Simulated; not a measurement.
# Ag6S4K2, LDA with spin-orbit coupling: a self-consistent calculation at fixed positions

Program: an electronic-structure code (development build), plane waves with its own PAW datasets. The cell is a known structure type with other elements put in, then strained and with its atoms displaced. It was generated, and needn't be a real material.

## Input

Lengths are in Å, energies in eV and positions fractional. Keys for the starting density, mixing and convergence are left out.

```yaml
crystal:
  lattice:
    - [-0.031175, 4.135826, -0.010606]
    - [7.820116, -2.12627, 0.059489]
    - [3.392157, -0.005608, -7.86367]
  atoms:
    - { symbol: Ag, position: [0.075607, 0.129927, 0.602556] }
    - { symbol: Ag, position: [0.934781, 0.885523, 0.407714] }
    - { symbol: S, position: [0.200423, 0.391375, 0.316203] }
    - { symbol: S, position: [0.797796, 0.598412, 0.688601] }
    - { symbol: Ag, position: [0.650855, 0.372687, 0.568472] }
    - { symbol: Ag, position: [0.312403, 0.620185, 0.42911] }
    - { symbol: K, position: [0.126474, 0.266929, 0.961641] }
    - { symbol: K, position: [0.859129, 0.726964, 0.047329] }
    - { symbol: Ag, position: [0.600872, 0.18303, 0.356602] }
    - { symbol: Ag, position: [0.407197, 0.797926, 0.645063] }
    - { symbol: S, position: [0.504241, 0.033786, 0.76144] }
    - { symbol: S, position: [0.483173, 0.962544, 0.244473] }
kpoints:
  mp_grid: { grid: [5, 3, 3], shift: [0.5, 0.0, 0.5] }
magnetization:
  noncollinear: true
  spin_orbit: true
scf:
  occupations: { method: fermi_dirac, width: 0.0334 }
hamiltonian:
  pseudopotentials: { kind: paw_fr }
  xc: lda
basis:
  ecutwfc: 420
```

## Result

- Free energy: -51237.1200 eV per cell, -4269.7600 eV per atom (its zero depends on the PAW datasets)
- Energy extrapolated to zero smearing: -51237.1200 eV per cell
- Valence electrons: 156
- k-points at the start of the run: 23
- Spin: spinor wavefunctions, with every site's spin moment under 0.01 μB

Electrons near each atom are the smooth valence density's integral over a sphere (radii in Å: Ag 1.40, S 1.32, K 1.40). The spheres may overlap, only waves up to 11 Å⁻¹ are summed, and the values aren't ionic charges.

| Atom | Electrons |
|---|---|
| Ag 1 | 18.33 |
| Ag 2 | 18.28 |
| S 3 | 5.38 |
| S 4 | 5.37 |
| Ag 5 | 18.30 |
| Ag 6 | 18.27 |
| K 7 | 7.81 |
| K 8 | 7.80 |
| Ag 9 | 18.30 |
| Ag 10 | 18.25 |
| S 11 | 5.43 |
| S 12 | 5.49 |

Long-wave Fourier components of the smooth valence density, as its integral over the cell times exp(-iG·r), in electrons:

| h k l | d, Å | Re | Im |
|---|---|---|---|
| 0 0 1 | 7.887 | -71.4 | 0.44 |
| 0 1 0 | 7.187 | 12.5 | -1.23 |
| 0 1 1 | 6.791 | -4.40 | -0.39 |
| 0 1 -1 | 4.509 | -2.94 | 1.77 |
| 0 1 2 | 4.220 | -12.1 | 1.52 |
| 1 -1 0 | 3.991 | -1.00 | 1.73 |
| 1 0 0 | 3.958 | -8.92 | -1.83 |
| 0 0 2 | 3.943 | 19.5 | -0.44 |
| 0 2 1 | 3.892 | -1.50 | -2.77 |
| 1 -1 -1 | 3.719 | 6.81 | -2.87 |
| 1 0 1 | 3.708 | 17.3 | 0.54 |
| 0 2 0 | 3.594 | -22.8 | -2.78 |
| 1 -1 1 | 3.421 | 3.26 | 1.86 |
| 0 2 2 | 3.395 | -2.98 | 7.91 |

This state isn't known to be the ground state.
